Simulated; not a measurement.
# Li4Y4O8, r2SCAN: a self-consistent calculation at fixed positions

Program: an electronic-structure code (development build), plane waves with its own PAW datasets. The cell is disordered. It was generated, and needn't be a real material.

## Input

Lengths are in Å, energies in eV and positions fractional. Keys for the starting density, mixing and convergence are left out.

```yaml
crystal:
  lattice:
    - [5.316049, 0.845607, -0.458625]
    - [0.171993, 6.874611, -0.514272]
    - [-0.406299, 1.141142, 5.982109]
  atoms:
    - { symbol: Li, position: [0.628846, 0.256176, 0.527819] }
    - { symbol: Li, position: [0.434154, 0.475389, 0.007995] }
    - { symbol: Li, position: [0.129631, 0.638296, 0.673765] }
    - { symbol: Li, position: [0.880054, 0.950335, 0.434126] }
    - { symbol: "Y", position: [0.401638, 0.90673, 0.879671] }
    - { symbol: "Y", position: [0.97498, 0.286662, 0.923897] }
    - { symbol: "Y", position: [0.525903, 0.672253, 0.384185] }
    - { symbol: "Y", position: [0.977493, 0.710374, 0.094779] }
    - { symbol: O, position: [0.524346, 0.23192, 0.842928] }
    - { symbol: O, position: [0.21121, 0.462128, 0.428522] }
    - { symbol: O, position: [0.650297, 0.588005, 0.787398] }
    - { symbol: O, position: [0.765724, 0.787046, 0.693777] }
    - { symbol: O, position: [0.09845, 0.127956, 0.584839] }
    - { symbol: O, position: [0.89764, 0.238681, 0.312384] }
    - { symbol: O, position: [0.203604, 0.256162, 0.305351] }
    - { symbol: O, position: [0.950992, 0.39665, 0.517489] }
kpoints:
  mp_grid: { grid: [4, 3, 3], shift: [0.0, 0.5, 0.5] }
magnetization:
  spin_polarized: false
scf:
  occupations: { method: gaussian, width: 0.0233 }
  lower_state_search: "off"
hamiltonian:
  pseudopotentials: { kind: paw }
  xc: r2scan
basis:
  ecutwfc: 500
```

## Result

- Free energy: -20795.1112 eV per cell, -1299.6945 eV per atom (its zero depends on the PAW datasets)
- Energy extrapolated to zero smearing: -20795.1096 eV per cell
- Valence electrons: 104
- k-points at the start of the run: 19
- Spin: not polarised

Electrons near each atom are the smooth valence density's integral over a sphere (radii in Å: Li 1.40, Y 1.40, O 0.95). The spheres may overlap, only waves up to 11 Å⁻¹ are summed, and the values aren't ionic charges.

| Atom | Electrons |
|---|---|
| Li 1 | 3.00 |
| Li 2 | 3.12 |
| Li 3 | 3.12 |
| Li 4 | 3.13 |
| Y 5 | 8.91 |
| Y 6 | 8.82 |
| Y 7 | 8.91 |
| Y 8 | 9.02 |
| O 9 | 5.57 |
| O 10 | 5.55 |
| O 11 | 5.59 |
| O 12 | 5.61 |
| O 13 | 5.54 |
| O 14 | 5.53 |
| O 15 | 5.47 |
| O 16 | 5.56 |

Long-wave Fourier components of the smooth valence density, as the integral over the cell of the density times exp(-iG·r), in electrons:

| h k l | d, Å | Re | Im |
|---|---|---|---|
| 0 1 0 | 6.710 | -11.6 | -4.50 |
| 0 0 1 | 6.002 | -5.40 | 6.95 |
| 1 0 0 | 5.252 | 9.65 | 1.53 |
| 0 1 1 | 4.814 | 2.54 | 11.1 |
| 1 1 0 | 4.615 | -9.26 | -16.1 |
| 1 0 -1 | 4.268 | 1.60 | 9.79 |
| 0 1 -1 | 4.197 | 7.55 | 0.17 |
| 1 -1 0 | 3.780 | 4.99 | 11.2 |
| 1 1 -1 | 3.716 | -4.39 | 7.01 |
| 1 0 1 | 3.698 | -12.2 | -8.29 |
| 1 1 1 | 3.604 | 4.29 | 0.65 |
| 1 -1 -1 | 3.497 | -18.8 | -11.9 |
| 0 2 0 | 3.355 | -21.1 | -1.55 |
| 1 2 0 | 3.130 | -5.82 | -5.84 |

This state isn't known to be the ground state.
